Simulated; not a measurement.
# Rh3YB, a composed functional: a self-consistent calculation at fixed positions

Program: an electronic-structure code (development build), plane waves with its own PAW datasets. The cell is a crystal's, with a point defect. It was generated, and needn't be a real material.

## Input

Lengths are in Å, energies in eV and positions fractional. Keys for the starting density, mixing and convergence are left out.

```yaml
crystal:
  lattice:
    - [4.116866, 0.005444, 0.017602]
    - [0.005444, 4.160952, -0.019309]
    - [0.017602, -0.019309, 4.179997]
  atoms:
    - { symbol: Rh, position: [0.993204, 0.998148, 0.004007] }
    - { symbol: Rh, position: [0.001541, 0.494925, 0.494569] }
    - { symbol: Rh, position: [0.489185, 0.992779, 0.508812] }
    - { symbol: "Y", position: [0.501026, 0.496202, 0.001453] }
    - { symbol: B, position: [0.503736, 0.495145, 0.503347] }
kpoints:
  mp_grid: { grid: [5, 4, 4], shift: [0.0, 0.0, 0.5] }
magnetization:
  spin_polarized: false
scf:
  occupations: { method: fermi_dirac }
  lower_state_search: "off"
hamiltonian:
  pseudopotentials: { kind: paw }
  xc: { exchange: { b88: 0.63, rpbe: 0.37 }, correlation: pbesol }
basis:
  ecutwfc: 420
```

## Result

- Free energy: -23299.1395 eV per cell, -4659.8279 eV per atom (its zero depends on the PAW datasets)
- Energy extrapolated to zero smearing: -23299.0718 eV per cell
- Valence electrons: 65
- k-points at the start of the run: 40
- Spin: not polarised

Electrons near each atom are the smooth valence density's integral over a sphere (radii in Å: Rh 1.40, Y 1.40, B 1.15). The spheres may overlap, only waves up to 11 Å⁻¹ are summed, and the values aren't ionic charges.

| Atom | Electrons |
|---|---|
| Rh 1 | 16.14 |
| Rh 2 | 16.51 |
| Rh 3 | 16.48 |
| Y 4 | 9.51 |
| B 5 | 3.64 |

Long-wave Fourier components of the smooth valence density, as its integral over the cell times exp(-iG·r), in electrons:

| h k l | d, Å | Re | Im |
|---|---|---|---|
| 0 0 1 | 4.180 | -7.97 | -0.08 |
| 0 1 0 | 4.161 | 3.99 | 0.10 |
| 1 0 0 | 4.117 | 4.01 | -0.36 |
| 0 1 -1 | 2.963 | 6.82 | -0.80 |
| 1 0 1 | 2.946 | 6.74 | 0.08 |
| 0 1 1 | 2.935 | 6.71 | 0.59 |
| 1 1 0 | 2.930 | -3.85 | -0.75 |
| 1 -1 0 | 2.922 | -3.91 | 0.30 |
| 1 0 -1 | 2.921 | 6.61 | 2.44 |
| 1 -1 1 | 2.409 | 28.7 | -0.38 |
| 1 1 -1 | 2.400 | 28.4 | 2.09 |
| 1 1 1 | 2.399 | 28.5 | 1.27 |
| 1 -1 -1 | 2.381 | 28.2 | 0.44 |
| 0 0 2 | 2.090 | 24.9 | -0.75 |

This state isn't known to be the ground state.
